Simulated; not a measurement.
# Pr3Sn7Co2, r2SCAN +U: a self-consistent calculation at fixed positions

Program: an electronic-structure code (development build), plane waves with its own PAW datasets. The cell is a known structure type with other elements put in, at an estimated volume. It was generated, and needn't be a real material.

## Input

Lengths are in Å, energies in eV and positions fractional. Keys for the starting density, mixing and convergence are left out.

```yaml
crystal:
  lattice:
    - [4.560499, 0.0, 0.0]
    - [2.28025, -13.711306, 0.0]
    - [0.0, 0.0, -4.570435]
  atoms:
    - { symbol: Pr, position: [0.1845, 0.631, 0.0] }
    - { symbol: Pr, position: [0.8155, 0.369, 0.0] }
    - { symbol: Sn, position: [0.0907, 0.8186, 0.5] }
    - { symbol: Sn, position: [0.9093, 0.1814, 0.5] }
    - { symbol: Pr, position: [0.5, 0.0, 0.5] }
    - { symbol: Sn, position: [0.0, 0.0, 0.0] }
    - { symbol: Sn, position: [0.2822, 0.4356, 0.5] }
    - { symbol: Sn, position: [0.7178, 0.5644, 0.5] }
    - { symbol: Sn, position: [0.4095, 0.181, 0.0] }
    - { symbol: Sn, position: [0.5905, 0.819, 0.0] }
    - { symbol: Co, position: [0.3717, 0.2566, 0.5] }
    - { symbol: Co, position: [0.6283, 0.7434, 0.5] }
kpoints:
  mp_grid: { grid: [4, 2, 4], shift: [0.0, 0.5, 0.0] }
magnetization:
  spin_polarized: false
scf:
  occupations: { method: gaussian, width: 0.0155 }
hamiltonian:
  pseudopotentials: { kind: paw }
  xc: r2scan
  hubbard:
    projectors: all-electron-ortho-atomic
    sites: [{ species: Pr, l: f, u_eff: 5.97 }]
basis:
  ecutwfc: 500
```

## Result

- Free energy: -73378.7307 eV per cell, -6114.8942 eV per atom (its zero depends on the PAW datasets)
- Energy extrapolated to zero smearing: -73378.7294 eV per cell
- Valence electrons: 171
- k-points at the start of the run: 12
- Spin: not polarised

Electrons near each atom are the smooth valence density's integral over a sphere (radii in Å: Pr 1.40, Sn 1.40, Co 1.39). The spheres may overlap, only waves up to 11 Å⁻¹ are summed, and the values aren't ionic charges.

| Atom | Electrons |
|---|---|
| Pr 1 | 10.30 |
| Pr 2 | 10.30 |
| Sn 3 | 12.38 |
| Sn 4 | 12.38 |
| Pr 5 | 10.40 |
| Sn 6 | 12.24 |
| Sn 7 | 12.41 |
| Sn 8 | 12.41 |
| Sn 9 | 12.38 |
| Sn 10 | 12.38 |
| Co 11 | 16.94 |
| Co 12 | 16.94 |

Eigenvalues of the Hubbard occupation matrices (for one spin):

- Pr 1 4f: 0.00 0.00 0.00 0.00 0.01 0.01 0.99
- Pr 2 4f: 0.00 0.00 0.00 0.00 0.01 0.01 0.99
- Pr 5 4f: 0.00 0.00 0.00 0.01 0.01 0.01 0.99

Long-wave Fourier components of the smooth valence density, as its integral over the cell times exp(-iG·r), in electrons:

| h k l | d, Å | Re | Im |
|---|---|---|---|
| 0 1 0 | 13.711 | 5.51 | 0.00 |
| 0 2 0 | 6.856 | -25.4 | 0.00 |
| 0 3 0 | 4.570 | -12.3 | 0.00 |
| 0 0 1 | 4.570 | -32.0 | 0.00 |
| 1 0 0 | 4.499 | -16.0 | 0.00 |
| 1 1 0 | 4.499 | -16.0 | 0.00 |
| 0 1 1 | 4.336 | 11.5 | 0.00 |
| 0 1 -1 | 4.336 | 11.5 | 0.00 |
| 1 -1 0 | 4.081 | 20.7 | 0.00 |
| 1 2 0 | 4.081 | 20.7 | 0.00 |
| 0 2 1 | 3.803 | 16.0 | 0.00 |
| 0 2 -1 | 3.803 | 16.0 | 0.00 |
| 1 3 0 | 3.507 | 15.8 | 0.00 |
| 1 -2 0 | 3.507 | 15.8 | 0.00 |

This state isn't known to be the ground state.
